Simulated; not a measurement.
# Ti10Ga6, a composed functional: a self-consistent calculation at fixed positions

Program: an electronic-structure code (development build), plane waves with its own PAW datasets. The cell is a slab in vacuum. It was generated, and needn't be a real material.

## Input

Lengths are in Å, energies in eV and positions fractional. Keys for the starting density, mixing and convergence are left out.

```yaml
crystal:
  lattice:
    - [7.903705, 0.0, 0.0]
    - [-3.795375, -8.646083, 0.0]
    - [0.0, 0.0, 20.65295365]
  atoms:
    - { symbol: Ti, position: [0.916144, 0.066916, 0.48178303] }
    - { symbol: Ti, position: [0.043864, 0.870038, 0.57648886] }
    - { symbol: Ti, position: [0.214251, 0.933141, 0.43475515] }
    - { symbol: Ti, position: [0.902386, 0.577883, 0.49125637] }
    - { symbol: Ti, position: [0.583463, 0.378136, 0.58843659] }
    - { symbol: Ti, position: [0.626459, 0.724229, 0.53043124] }
    - { symbol: Ga, position: [0.828662, 0.283726, 0.54895456] }
    - { symbol: Ga, position: [0.542797, 0.48582, 0.44827121] }
    - { symbol: Ga, position: [0.55947, 0.929635, 0.43271145] }
    - { symbol: Ga, position: [0.99407, 0.354352, 0.4128327] }
    - { symbol: Ga, position: [0.275179, 0.165448, 0.51021688] }
    - { symbol: Ga, position: [0.265006, 0.7477, 0.53896521] }
    - { symbol: Ti, position: [0.612918, 0.229848, 0.45520922] }
    - { symbol: Ti, position: [0.312611, 0.627781, 0.41156341] }
    - { symbol: Ti, position: [0.219197, 0.421304, 0.51013806] }
    - { symbol: Ti, position: [0.512658, 0.022264, 0.54935924] }
kpoints:
  mp_grid: { grid: [3, 2, 1], shift: [0.0, 0.0, 0.0] }
magnetization:
  spin_polarized: false
scf:
  occupations: { method: fermi_dirac }
  lower_state_search: "off"
hamiltonian:
  pseudopotentials: { kind: paw }
  xc: { exchange: { b88: 0.67, rpw86: 0.33 }, correlation: pbesol }
efield:
  axis: 3
  dipole_correction: true
basis:
  ecutwfc: 420
```

## Result

- Free energy: -47961.3478 eV per cell, -2997.5842 eV per atom (its zero depends on the PAW datasets)
- Energy extrapolated to zero smearing: -47960.8335 eV per cell
- Valence electrons: 198
- k-points at the start of the run: 4
- Spin: not polarised

Electrons near each atom are the smooth valence density's integral over a sphere (radii in Å: Ti 1.40, Ga 1.40). The spheres may overlap, only waves up to 11 Å⁻¹ are summed, and the values aren't ionic charges.

| Atom | Electrons |
|---|---|
| Ti 1 | 10.61 |
| Ti 2 | 10.58 |
| Ti 3 | 10.61 |
| Ti 4 | 10.55 |
| Ti 5 | 10.57 |
| Ti 6 | 10.54 |
| Ga 7 | 12.19 |
| Ga 8 | 12.08 |
| Ga 9 | 12.10 |
| Ga 10 | 11.95 |
| Ga 11 | 12.21 |
| Ga 12 | 12.15 |
| Ti 13 | 10.84 |
| Ti 14 | 10.63 |
| Ti 15 | 10.76 |
| Ti 16 | 10.80 |

Long-wave Fourier components of the smooth valence density, as its integral over the cell times exp(-iG·r), in electrons:

| h k l | d, Å | Re | Im |
|---|---|---|---|
| 0 0 1 | 20.653 | -184 | -6.21 |
| 0 0 2 | 10.326 | 146 | 9.94 |
| 0 1 0 | 8.646 | -2.01 | -9.27 |
| 0 1 1 | 7.975 | 0.82 | 12.5 |
| 0 1 -1 | 7.975 | 1.29 | 5.41 |
| 1 0 0 | 7.237 | -15.1 | -6.43 |
| 1 -1 0 | 7.139 | -22.9 | -1.77 |
| 0 0 3 | 6.884 | -94.5 | -9.74 |
| 1 0 1 | 6.830 | 8.54 | 6.54 |
| 1 0 -1 | 6.830 | 19.1 | 5.08 |
| 1 -1 1 | 6.747 | 33.7 | 6.87 |
| 1 -1 -1 | 6.747 | 6.43 | -3.33 |
| 0 1 2 | 6.629 | 2.25 | -14.0 |
| 0 1 -2 | 6.629 | 0.17 | -2.18 |

This state isn't known to be the ground state.
